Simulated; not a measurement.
# TiZr7O16, PBE +U: a self-consistent calculation at fixed positions

Program: an electronic-structure code (development build), plane waves with its own PAW datasets. The cell is a crystal's, with a point defect. It was generated, and needn't be a real material.

## Input

Lengths are in Å, energies in eV and positions fractional. Keys for the starting density, mixing and convergence are left out.

```yaml
crystal:
  lattice:
    - [0.0, 5.11966673, 5.11966673]
    - [5.11966673, 0.0, 5.11966673]
    - [5.11966673, 5.11966673, 0.0]
  atoms:
    - { symbol: Ti, position: [0.0, 0.0, 0.0], spin: 2.0 }
    - { symbol: Zr, position: [0.0, 0.0, 0.5] }
    - { symbol: Zr, position: [0.0, 0.5, 0.0] }
    - { symbol: Zr, position: [0.0, 0.5, 0.5] }
    - { symbol: Zr, position: [0.5, 0.0, 0.0] }
    - { symbol: Zr, position: [0.5, 0.0, 0.5] }
    - { symbol: Zr, position: [0.5, 0.5, 0.0] }
    - { symbol: Zr, position: [0.5, 0.5, 0.5] }
    - { symbol: O, position: [0.126837946, 0.126837946, 0.126837946] }
    - { symbol: O, position: [0.126837946, 0.126837946, 0.619486162] }
    - { symbol: O, position: [0.126837946, 0.619486162, 0.126837946] }
    - { symbol: O, position: [0.125, 0.625, 0.625] }
    - { symbol: O, position: [0.619486162, 0.126837946, 0.126837946] }
    - { symbol: O, position: [0.625, 0.125, 0.625] }
    - { symbol: O, position: [0.625, 0.625, 0.125] }
    - { symbol: O, position: [0.625, 0.625, 0.625] }
    - { symbol: O, position: [0.375, 0.375, 0.375] }
    - { symbol: O, position: [0.375, 0.375, 0.875] }
    - { symbol: O, position: [0.375, 0.875, 0.375] }
    - { symbol: O, position: [0.380513838, 0.873162054, 0.873162054] }
    - { symbol: O, position: [0.875, 0.375, 0.375] }
    - { symbol: O, position: [0.873162054, 0.380513838, 0.873162054] }
    - { symbol: O, position: [0.873162054, 0.873162054, 0.380513838] }
    - { symbol: O, position: [0.873162054, 0.873162054, 0.873162054] }
kpoints:
  mp_grid: { grid: [3, 3, 3], shift: [0.0, 0.0, 0.0] }
magnetization:
  spin_polarized: true
scf:
  occupations: { method: fermi_dirac }
hamiltonian:
  pseudopotentials: { kind: paw }
  xc: pbe
  hubbard:
    projectors: all-electron-ortho-atomic
    sites: [{ species: Ti, l: d, u_eff: 2.26 }]
basis:
  ecutwfc: 420
total_charge: -2
```

## Result

- Free energy: -40874.5275 eV per cell, -1703.1053 eV per atom (its zero depends on the PAW datasets)
- Energy extrapolated to zero smearing: -40874.4804 eV per cell
- Valence electrons: 194
- k-points at the start of the run: 14 (the crystal's symmetry wasn't imposed)
- Spin: collinear
- Total spin moment of the cell: about 1.9 μB

Electrons near each atom are the smooth valence density's integral over a sphere (radii in Å: Ti 1.40, Zr 1.40, O 0.95). The spheres may overlap, only waves up to 11 Å⁻¹ are summed, and the values aren't ionic charges. The spin moments are the program's own, from other spheres that don't overlap.

| Atom | Electrons | Spin moment, μB |
|---|---|---|
| Ti 1 | 11.01 | 1.30 |
| Zr 2 | 10.22 | 0.01 |
| Zr 3 | 10.22 | 0.01 |
| Zr 4 | 10.22 | 0.01 |
| Zr 5 | 10.22 | 0.01 |
| Zr 6 | 10.22 | 0.01 |
| Zr 7 | 10.22 | 0.01 |
| Zr 8 | 10.23 | 0.02 |
| O 9 | 5.78 | 0.00 |
| O 10 | 5.78 | 0.00 |
| O 11 | 5.78 | 0.00 |
| O 12 | 5.81 | 0.00 |
| O 13 | 5.78 | 0.00 |
| O 14 | 5.81 | 0.00 |
| O 15 | 5.81 | 0.00 |
| O 16 | 5.81 | 0.00 |
| O 17 | 5.81 | 0.00 |
| O 18 | 5.81 | 0.00 |
| O 19 | 5.81 | 0.00 |
| O 20 | 5.78 | 0.00 |
| O 21 | 5.81 | 0.00 |
| O 22 | 5.78 | 0.00 |
| O 23 | 5.78 | 0.00 |
| O 24 | 5.78 | 0.00 |

Eigenvalues of the Hubbard occupation matrices (spin up; spin down):

- Ti 1 3d: 0.13 0.13 0.13 0.86 0.93; 0.04 0.04 0.12 0.12 0.12

Long-wave Fourier components of the smooth valence density, as its integral over the cell times exp(-iG·r), in electrons:

| h k l | d, Å | Re | Im |
|---|---|---|---|
| 0 1 0 | 5.912 | 0.26 | 0.00 |
| 1 0 0 | 5.912 | 0.26 | 0.00 |
| 1 1 1 | 5.912 | 0.26 | 0.00 |
| 0 0 1 | 5.912 | 0.26 | 0.00 |
| 0 1 1 | 5.120 | -0.13 | 0.00 |
| 1 0 1 | 5.120 | -0.14 | 0.00 |
| 1 1 0 | 5.120 | -0.14 | 0.00 |
| 1 1 2 | 3.620 | 1.37 | 0.00 |
| 1 2 1 | 3.620 | 1.37 | 0.00 |
| 1 -1 0 | 3.620 | 1.37 | 0.00 |
| 2 1 1 | 3.620 | 1.36 | 0.00 |
| 0 1 -1 | 3.620 | 1.36 | 0.00 |
| 1 0 -1 | 3.620 | 1.37 | 0.00 |
| 0 2 1 | 3.087 | 1.30 | 0.00 |

This state isn't known to be the ground state.
